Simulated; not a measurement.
# K4Ag2Sb2, PBEsol with spin-orbit coupling: a self-consistent calculation at fixed positions

Program: an electronic-structure code (development build), plane waves with its own PAW datasets. The cell is strained, with displaced atoms. It was generated, and needn't be a real material.

## Input

Lengths are in Å, energies in eV and positions fractional. Keys for the starting density, mixing and convergence are left out.

```yaml
crystal:
  lattice:
    - [5.269626, 4.172752, 0.073824]
    - [5.233829, -4.127672, -0.06615]
    - [-0.004616, -0.106036, -6.429462]
  atoms:
    - { symbol: K, position: [0.66808, 0.964129, 0.759379] }
    - { symbol: K, position: [0.318379, 0.029857, 0.267055] }
    - { symbol: K, position: [0.986222, 0.699568, 0.240345] }
    - { symbol: K, position: [0.036953, 0.318422, 0.718598] }
    - { symbol: Ag, position: [0.496733, 0.509274, 0.965831] }
    - { symbol: Ag, position: [0.500749, 0.482942, 0.489723] }
    - { symbol: Sb, position: [0.227608, 0.764646, 0.748588] }
    - { symbol: Sb, position: [0.773272, 0.229494, 0.255736] }
kpoints:
  mp_grid: { grid: [3, 3, 3], shift: [0.0, 0.0, 0.5] }
magnetization:
  noncollinear: true
  spin_orbit: true
scf:
  occupations: { method: gaussian, width: 0.0195 }
hamiltonian:
  pseudopotentials: { kind: paw_fr }
  xc: pbesol
basis:
  ecutwfc: 420
```

## Result

- Free energy: -33936.9031 eV per cell, -4242.1129 eV per atom (its zero depends on the PAW datasets)
- Energy extrapolated to zero smearing: -33936.9031 eV per cell
- Valence electrons: 104
- k-points at the start of the run: 14
- Spin: spinor wavefunctions, with every site's spin moment under 0.01 μB

Electrons near each atom are the smooth valence density's integral over a sphere (radii in Å: K 1.40, Ag 1.40, Sb 1.40). The spheres may overlap, only waves up to 11 Å⁻¹ are summed, and the values aren't ionic charges.

| Atom | Electrons |
|---|---|
| K 1 | 7.83 |
| K 2 | 7.83 |
| K 3 | 7.83 |
| K 4 | 7.83 |
| Ag 5 | 18.04 |
| Ag 6 | 17.99 |
| Sb 7 | 13.19 |
| Sb 8 | 13.13 |

Long-wave Fourier components of the smooth valence density, as the integral over the cell of the density times exp(-iG·r), in electrons:

| h k l | d, Å | Re | Im |
|---|---|---|---|
| 1 0 0 | 6.538 | -22.7 | -1.67 |
| 0 1 0 | 6.484 | -22.1 | -0.20 |
| 0 0 1 | 6.427 | -2.36 | 2.47 |
| 1 1 0 | 5.252 | 41.8 | 1.85 |
| 1 0 -1 | 4.646 | -14.3 | 3.84 |
| 0 1 1 | 4.623 | -14.0 | 1.25 |
| 1 0 1 | 4.522 | 13.1 | -2.55 |
| 0 1 -1 | 4.508 | 14.4 | 8.09 |
| 1 -1 0 | 4.148 | 2.36 | -0.07 |
| 1 1 -1 | 4.069 | -0.42 | -0.24 |
| 1 1 1 | 4.064 | 0.38 | 0.36 |
| 1 -1 -1 | 3.539 | 17.7 | 0.18 |
| 1 -1 1 | 3.434 | -16.6 | 3.89 |
| 2 0 0 | 3.269 | 12.4 | -1.51 |

This state isn't known to be the ground state.
